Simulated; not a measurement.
# CH4, a composed functional: a self-consistent calculation at fixed positions

Program: an electronic-structure code (development build), plane waves with its own PAW datasets. The system is an isolated atom, molecule or cluster in a periodic box.

## Input

Lengths are in Å, energies in eV and positions fractional. Keys for the starting density, mixing and convergence are left out.

```yaml
crystal:
  lattice:
    - [12.138071, 0.0, 0.0]
    - [0.0, 11.975552, 0.0]
    - [0.0, 0.0, 12.218923]
  atoms:
    - { symbol: C, position: [0.503469565, 0.494874204, 0.517164466] }
    - { symbol: H, position: [0.497829088, 0.521957294, 0.428352478] }
    - { symbol: H, position: [0.568794242, 0.439859718, 0.518583726] }
    - { symbol: H, position: [0.431205758, 0.437057586, 0.517290796] }
    - { symbol: H, position: [0.495949906, 0.562942414, 0.571647522] }
kpoints:
  mp_grid: { grid: [1, 1, 1], shift: [0.0, 0.0, 0.0] }
magnetization:
  spin_polarized: false
scf:
  occupations: { method: fixed }
  lower_state_search: "off"
hamiltonian:
  pseudopotentials: { kind: paw }
  xc:
    exchange: { pbe: { weight: 1.0, kappa: 0.974, mu: 0.1269 } }
    correlation: pbesol
basis:
  ecutwfc: 420
```

## Result

- Free energy: -310.6581 eV per cell, -62.1316 eV per atom (its zero depends on the PAW datasets)
- Valence electrons: 8
- k-points at the start of the run: 1
- Spin: not polarised

Electrons near each atom are the smooth valence density's integral over a sphere (radii in Å: C 1.06, H 0.66). The spheres may overlap, only waves up to 11 Å⁻¹ are summed, and the values aren't ionic charges.

| Atom | Electrons |
|---|---|
| C 1 | 4.62 |
| H 2 | 0.82 |
| H 3 | 0.94 |
| H 4 | 0.84 |
| H 5 | 0.90 |

Long-wave Fourier components of the smooth valence density, as its integral over the cell times exp(-iG·r), in electrons:

| h k l | d, Å | Re | Im |
|---|---|---|---|
| 0 0 1 | 12.219 | -7.54 | 0.64 |
| 1 0 0 | 12.138 | -7.58 | 0.05 |
| 0 1 0 | 11.976 | -7.54 | -0.34 |
| 1 0 1 | 8.611 | 7.14 | -0.65 |
| 1 0 -1 | 8.611 | 7.15 | 0.55 |
| 0 1 1 | 8.553 | 7.12 | -0.22 |
| 0 1 -1 | 8.553 | 7.10 | 0.95 |
| 1 1 0 | 8.525 | 7.15 | 0.22 |
| 1 -1 0 | 8.525 | 7.15 | -0.33 |
| 1 1 1 | 6.992 | -6.74 | 0.30 |
| 1 1 -1 | 6.992 | -6.75 | -0.80 |
| 1 -1 1 | 6.992 | -6.74 | 0.90 |
| 1 -1 -1 | 6.992 | -6.76 | -0.19 |
| 0 0 2 | 6.109 | 6.33 | -1.16 |

This state isn't known to be the ground state.
